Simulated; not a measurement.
# FeNi, PBE with spin-orbit coupling: a self-consistent calculation at fixed positions

Program: an electronic-structure code (development build), plane waves with its own PAW datasets. The cell is a known structure type with other elements put in, at an estimated volume, with no exact symmetry. It was generated, and needn't be a real material.

## Input

Lengths are in Å, energies in eV and positions fractional. Keys for the starting density, mixing and convergence are left out.

```yaml
crystal:
  lattice:
    - [2.96151245, -0.01001981, -0.0864731]
    - [0.07168948, 2.88463376, -0.14480943]
    - [-0.14292183, -0.01785226, 2.87857746]
  atoms:
    - { symbol: Fe, position: [0.001519443, 0.95763636, 0.988985606], spin: 3.13, spin_axis: [0.93965, -0.02094, 0.3415] }
    - { symbol: Ni, position: [0.500866901, 0.503634191, 0.535761329], spin: 1.56, spin_axis: [-0.55287, 0.15145, 0.81938] }
kpoints:
  mp_grid: { grid: [6, 6, 6], shift: [0.5, 0.5, 0.0] }
magnetization:
  noncollinear: true
  spin_orbit: true
scf:
  occupations: { method: fermi_dirac, width: 0.0456 }
hamiltonian:
  pseudopotentials: { kind: paw_fr }
  xc: pbe
basis:
  ecutwfc: 420
```

## Result

The moments were held by a constraint that the input above leaves out: spin_locking {"lock_directions": true}.

- Free energy: -10320.1664 eV per cell, -5160.0832 eV per atom (its zero depends on the PAW datasets)
- Energy extrapolated to zero smearing: -10320.1538 eV per cell
- Valence electrons: 34
- k-points at the start of the run: 216
- Spin: spinor wavefunctions
- Total spin moment of the cell: about (2.7, -0.1, 1.0) μB

Electrons near each atom are the smooth valence density's integral over a sphere (radii in Å: Fe 1.40, Ni 1.38). The spheres may overlap, only waves up to 11 Å⁻¹ are summed, and the values aren't ionic charges. The spin moments are the program's own, under a smooth weight round each atom that overlaps its neighbours', so an atom can show some of a neighbour's spin and they needn't add up to the total.

| Atom | Electrons | Spin moment (x, y, z), μB |
|---|---|---|
| Fe 1 | 15.67 | 2.59, -0.06, 0.94 |
| Ni 2 | 17.81 | 0.06, 0.00, 0.02 |

Long-wave Fourier components of the smooth valence density, as its integral over the cell times exp(-iG·r), in electrons:

| h k l | d, Å | Re | Im |
|---|---|---|---|
| 1 0 0 | 2.953 | -2.23 | -0.03 |
| 0 1 0 | 2.884 | -2.63 | 3.25 |
| 0 0 1 | 2.869 | -1.93 | 3.76 |
| 1 0 -1 | 2.142 | 19.6 | 1.70 |
| 0 1 -1 | 2.093 | 19.1 | 3.88 |
| 1 1 0 | 2.083 | 19.2 | 1.90 |
| 1 -1 0 | 2.045 | 18.8 | -2.14 |
| 1 0 1 | 1.982 | 18.4 | -1.87 |
| 0 1 1 | 1.979 | 17.8 | 0.18 |
| 1 1 -1 | 1.767 | -1.95 | -0.45 |
| 1 -1 -1 | 1.676 | -2.08 | -4.46 |
| 1 -1 1 | 1.654 | -1.88 | 0.41 |
| 1 1 1 | 1.614 | -1.97 | 4.23 |
| 2 0 0 | 1.477 | 13.5 | -0.20 |
